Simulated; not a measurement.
# CuPrO3, HSE06: a self-consistent calculation at fixed positions

Program: an electronic-structure code (development build), plane waves with its own PAW datasets. The cell is a known structure type with other elements put in, at an estimated volume. It was generated, and needn't be a real material.

## Input

Lengths are in Å, energies in eV and positions fractional. Keys for the starting density, mixing and convergence are left out.

```yaml
crystal:
  lattice:
    - [3.920307, 0.0, 0.0]
    - [0.0, 3.920307, 0.0]
    - [0.0, 0.0, 3.920307]
  atoms:
    - { symbol: Cu, position: [0.5, 0.5, 0.5], spin: 1.0 }
    - { symbol: Pr, position: [0.0, 0.0, 0.0], spin: -2.0 }
    - { symbol: O, position: [0.5, 0.5, 0.0], spin: 0.0 }
    - { symbol: O, position: [0.0, 0.5, 0.5], spin: 0.0 }
    - { symbol: O, position: [0.5, 0.0, 0.5], spin: 0.0 }
kpoints:
  mp_grid: { grid: [5, 5, 5], shift: [0, 0, 0] }
magnetization:
  spin_polarized: true
scf:
  occupations: { method: fermi_dirac }
hamiltonian:
  pseudopotentials: { kind: paw }
  xc: hse06
basis:
  ecutwfc: 420
```

## Result

- Free energy: -15264.8241 eV per cell, -3052.9648 eV per atom (its zero depends on the PAW datasets)
- Energy extrapolated to zero smearing: -15264.8136 eV per cell
- Valence electrons: 50
- k-points at the start of the run: 10
- Spin: collinear
- Total spin moment of the cell: about -1.0 μB

Electrons near each atom are the smooth valence density's integral over a sphere (radii in Å: Cu 1.40, Pr 1.40, O 0.95). The spheres may overlap, only waves up to 11 Å⁻¹ are summed, and the values aren't ionic charges. The spin moments are the program's own, from other spheres that don't overlap.

| Atom | Electrons | Spin moment, μB |
|---|---|---|
| Cu 1 | 19.48 | 0.62 |
| Pr 2 | 10.10 | -1.98 |
| O 3 | 5.66 | 0.14 |
| O 4 | 5.66 | 0.14 |
| O 5 | 5.66 | 0.14 |

Long-wave Fourier components of the smooth valence density, as its integral over the cell times exp(-iG·r), in electrons:

| h k l | d, Å | Re | Im |
|---|---|---|---|
| 0 0 1 | 3.920 | -13.5 | 0.00 |
| 0 1 0 | 3.920 | -13.5 | 0.00 |
| 1 0 0 | 3.920 | -13.5 | 0.00 |
| 0 1 1 | 2.772 | 14.5 | 0.00 |
| 0 1 -1 | 2.772 | 14.5 | 0.00 |
| 1 0 1 | 2.772 | 14.5 | 0.00 |
| 1 0 -1 | 2.772 | 14.5 | 0.00 |
| 1 1 0 | 2.772 | 14.5 | 0.00 |
| 1 -1 0 | 2.772 | 14.5 | 0.00 |
| 1 1 1 | 2.263 | 1.58 | 0.00 |
| 1 1 -1 | 2.263 | 1.63 | 0.00 |
| 1 -1 1 | 2.263 | 1.58 | 0.00 |
| 1 -1 -1 | 2.263 | 1.58 | 0.00 |
| 0 0 2 | 1.960 | 22.1 | 0.00 |

This state isn't known to be the ground state. A hybrid can settle in a wrong state on a partly filled d or f shell, so these values are doubtful.
